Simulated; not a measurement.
# Ba3Zn2As4, r2SCAN: a self-consistent calculation at fixed positions

Program: an electronic-structure code (development build), plane waves with its own PAW datasets. The cell is disordered. It was generated, and needn't be a real material.

## Input

Lengths are in Å, energies in eV and positions fractional. Keys for the starting density, mixing and convergence are left out.

```yaml
crystal:
  lattice:
    - [6.136569, -0.336246, -1.376679]
    - [0.317397, 6.975614, -0.973628]
    - [-0.885276, -1.262572, 6.396903]
  atoms:
    - { symbol: Ba, position: [0.4555, 0.944125, 0.160653] }
    - { symbol: Ba, position: [0.15906, 0.432033, 0.943458] }
    - { symbol: Ba, position: [0.612352, 0.13993, 0.781301] }
    - { symbol: Zn, position: [0.059243, 0.27356, 0.308658] }
    - { symbol: Zn, position: [0.736644, 0.370218, 0.482524] }
    - { symbol: As, position: [0.072986, 0.677139, 0.409847] }
    - { symbol: As, position: [0.500748, 0.673879, 0.469144] }
    - { symbol: As, position: [0.655968, 0.600403, 0.848717] }
    - { symbol: As, position: [0.958534, 0.812181, 0.81168] }
kpoints:
  mp_grid: { grid: [3, 3, 3], shift: [0.0, 0.5, 0.5] }
magnetization:
  spin_polarized: false
scf:
  occupations: { method: fermi_dirac }
  lower_state_search: "off"
hamiltonian:
  pseudopotentials: { kind: paw }
  xc: r2scan
basis:
  ecutwfc: 500
```

## Result

- Free energy: -44004.8529 eV per cell, -4889.4281 eV per atom (its zero depends on the PAW datasets)
- Energy extrapolated to zero smearing: -44004.7737 eV per cell
- Valence electrons: 114
- k-points at the start of the run: 14
- Spin: not polarised

Electrons near each atom are the smooth valence density's integral over a sphere (radii in Å: Ba 1.40, Zn 1.40, As 1.40). The spheres may overlap, only waves up to 11 Å⁻¹ are summed, and the values aren't ionic charges.

| Atom | Electrons |
|---|---|
| Ba 1 | 7.43 |
| Ba 2 | 7.45 |
| Ba 3 | 7.44 |
| Zn 4 | 11.09 |
| Zn 5 | 11.26 |
| As 6 | 13.88 |
| As 7 | 14.11 |
| As 8 | 14.12 |
| As 9 | 14.01 |

Long-wave Fourier components of the smooth valence density, as its integral over the cell times exp(-iG·r), in electrons:

| h k l | d, Å | Re | Im |
|---|---|---|---|
| 0 1 0 | 6.622 | -22.2 | 19.8 |
| 1 0 0 | 5.908 | 4.91 | 12.2 |
| 0 0 1 | 5.828 | -14.3 | 5.54 |
| 0 1 -1 | 5.385 | 24.2 | -2.32 |
| 1 0 -1 | 5.130 | 21.0 | 3.36 |
| 1 -1 0 | 4.645 | -2.11 | -2.98 |
| 1 1 -1 | 4.557 | -2.91 | 3.18 |
| 1 1 0 | 4.205 | 0.76 | -8.19 |
| 0 1 1 | 3.779 | -0.29 | -2.16 |
| 1 -1 -1 | 3.689 | -4.16 | -18.4 |
| 1 -1 1 | 3.578 | 29.2 | 14.6 |
| 1 0 1 | 3.577 | -17.6 | -6.06 |
| 0 2 -1 | 3.427 | 15.1 | 0.56 |
| 0 2 0 | 3.311 | -21.1 | -6.55 |

This state isn't known to be the ground state.
